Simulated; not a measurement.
# Ni3Na5, PBE: a self-consistent calculation at fixed positions

Program: an electronic-structure code (development build), plane waves with its own PAW datasets. The system is an isolated atom, molecule or cluster in a periodic box.

## Input

Lengths are in Å, energies in eV and positions fractional. Keys for the starting density, mixing and convergence are left out.

```yaml
crystal:
  lattice:
    - [17.708471, 0.0, 0.0]
    - [0.0, 17.708471, 0.0]
    - [0.0, 0.0, 17.708471]
  atoms:
    - { symbol: Ni, position: [0.5, 0.5, 0.5], spin: 2 }
    - { symbol: Na, position: [0.402129681, 0.402129681, 0.402129681] }
    - { symbol: Na, position: [0.402129681, 0.597870319, 0.597870319] }
    - { symbol: Ni, position: [0.304259362, 0.5, 0.5], spin: 2 }
    - { symbol: Ni, position: [0.5, 0.304259362, 0.5], spin: 2 }
    - { symbol: Na, position: [0.402129681, 0.402129681, 0.597870319] }
    - { symbol: Na, position: [0.597870319, 0.402129681, 0.597870319] }
    - { symbol: Na, position: [0.597870319, 0.597870319, 0.402129681] }
kpoints:
  mp_grid: { grid: [1, 1, 1], shift: [0.0, 0.0, 0.0] }
magnetization:
  spin_polarized: true
scf:
  occupations: { method: fermi_dirac }
hamiltonian:
  pseudopotentials: { kind: paw }
  xc: pbe
basis:
  ecutwfc: 420
```

## Result

- Free energy: -24941.0209 eV per cell, -3117.6276 eV per atom (its zero depends on the PAW datasets)
- Energy extrapolated to zero smearing: -24940.7562 eV per cell
- Valence electrons: 99
- k-points at the start of the run: 1
- Spin: collinear
- Total spin moment of the cell: about 2.3 μB

Electrons near each atom are the smooth valence density's integral over a sphere (radii in Å: Ni 1.38, Na 1.40). The spheres may overlap, only waves up to 11 Å⁻¹ are summed, and the values aren't ionic charges. The spin moments are the program's own, from other spheres that don't overlap.

| Atom | Electrons | Spin moment, μB |
|---|---|---|
| Ni 1 | 17.02 | 0.67 |
| Na 2 | 8.20 | -0.01 |
| Na 3 | 8.18 | -0.01 |
| Ni 4 | 16.99 | 0.88 |
| Ni 5 | 16.99 | 0.88 |
| Na 6 | 8.22 | -0.01 |
| Na 7 | 8.18 | -0.01 |
| Na 8 | 8.17 | -0.01 |

Long-wave Fourier components of the smooth valence density, as its integral over the cell times exp(-iG·r), in electrons:

| h k l | d, Å | Re | Im |
|---|---|---|---|
| 0 0 1 | 17.709 | -90.0 | 5.05 |
| 0 1 0 | 17.709 | -77.9 | -22.1 |
| 1 0 0 | 17.709 | -77.9 | -22.1 |
| 0 1 1 | 12.522 | 73.5 | 16.9 |
| 0 1 -1 | 12.522 | 67.8 | 25.1 |
| 1 0 1 | 12.522 | 73.5 | 16.9 |
| 1 0 -1 | 12.522 | 67.8 | 25.1 |
| 1 1 0 | 12.522 | 55.9 | 41.9 |
| 1 -1 0 | 12.522 | 61.6 | 0.00 |
| 1 1 1 | 10.224 | -55.3 | -31.9 |
| 1 1 -1 | 10.224 | -45.9 | -48.1 |
| 1 -1 1 | 10.224 | -55.3 | -1.43 |
| 1 -1 -1 | 10.224 | -55.3 | 1.43 |
| 0 0 2 | 8.854 | 67.0 | -7.95 |

This state isn't known to be the ground state.
